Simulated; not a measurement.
# Cu2Te4Ga2, PBE: a self-consistent calculation at fixed positions

Program: an electronic-structure code (development build), plane waves with its own PAW datasets. The cell is strained, with displaced atoms. It was generated, and needn't be a real material.

## Input

Lengths are in Å, energies in eV and positions fractional. Keys for the starting density, mixing and convergence are left out.

```yaml
crystal:
  lattice:
    - [0.069773, 5.972355, 0.016536]
    - [5.972567, 0.069773, 0.007354]
    - [3.013863, 3.004635, -5.921148]
  atoms:
    - { symbol: Cu, position: [0.995193, 0.986509, 0.003813] }
    - { symbol: Cu, position: [0.75278, 0.258397, 0.499514] }
    - { symbol: Te, position: [0.389778, 0.367604, 0.741706] }
    - { symbol: Te, position: [0.629759, 0.122003, 0.256087] }
    - { symbol: Te, position: [0.872714, 0.870971, 0.745187] }
    - { symbol: Te, position: [0.121693, 0.626599, 0.259564] }
    - { symbol: Ga, position: [0.503195, 0.497897, 0.001711] }
    - { symbol: Ga, position: [0.239968, 0.745962, 0.51086] }
kpoints:
  mp_grid: { grid: [4, 4, 3], shift: [0.0, 0.0, 0.5] }
magnetization:
  spin_polarized: false
scf:
  occupations: { method: fermi_dirac }
  lower_state_search: "off"
hamiltonian:
  pseudopotentials: { kind: paw }
  xc: pbe
basis:
  ecutwfc: 420
```

## Result

- Free energy: -48738.0667 eV per cell, -6092.2583 eV per atom (its zero depends on the PAW datasets)
- Energy extrapolated to zero smearing: -48738.0660 eV per cell
- Valence electrons: 128
- k-points at the start of the run: 26
- Spin: not polarised

Electrons near each atom are the smooth valence density's integral over a sphere (radii in Å: Cu 1.40, Te 1.40, Ga 1.40). The spheres may overlap, only waves up to 11 Å⁻¹ are summed, and the values aren't ionic charges.

| Atom | Electrons |
|---|---|
| Cu 1 | 18.59 |
| Cu 2 | 18.74 |
| Te 3 | 14.27 |
| Te 4 | 14.27 |
| Te 5 | 14.32 |
| Te 6 | 14.31 |
| Ga 7 | 12.16 |
| Ga 8 | 12.24 |

Long-wave Fourier components of the smooth valence density, as the integral over the cell of the density times exp(-iG·r), in electrons:

| h k l | d, Å | Re | Im |
|---|---|---|---|
| 0 0 1 | 5.933 | -2.43 | 0.18 |
| 1 0 0 | 5.346 | 6.56 | 8.31 |
| 0 1 0 | 5.339 | 5.25 | -4.63 |
| 0 1 1 | 5.329 | 7.22 | 6.98 |
| 1 0 1 | 5.322 | 5.34 | -6.66 |
| 1 1 1 | 4.272 | -0.02 | 0.13 |
| 1 -1 0 | 4.174 | -0.10 | -3.78 |
| 1 1 0 | 3.476 | 50.4 | 43.7 |
| 1 1 2 | 3.458 | 49.9 | -42.6 |
| 1 -1 -1 | 3.417 | 48.5 | -40.6 |
| 1 -1 1 | 3.410 | 51.9 | 40.2 |
| 1 0 -1 | 3.306 | 4.62 | -3.55 |
| 0 1 -1 | 3.301 | 7.33 | 7.22 |
| 0 1 2 | 3.294 | 4.97 | -5.20 |

This state isn't known to be the ground state.
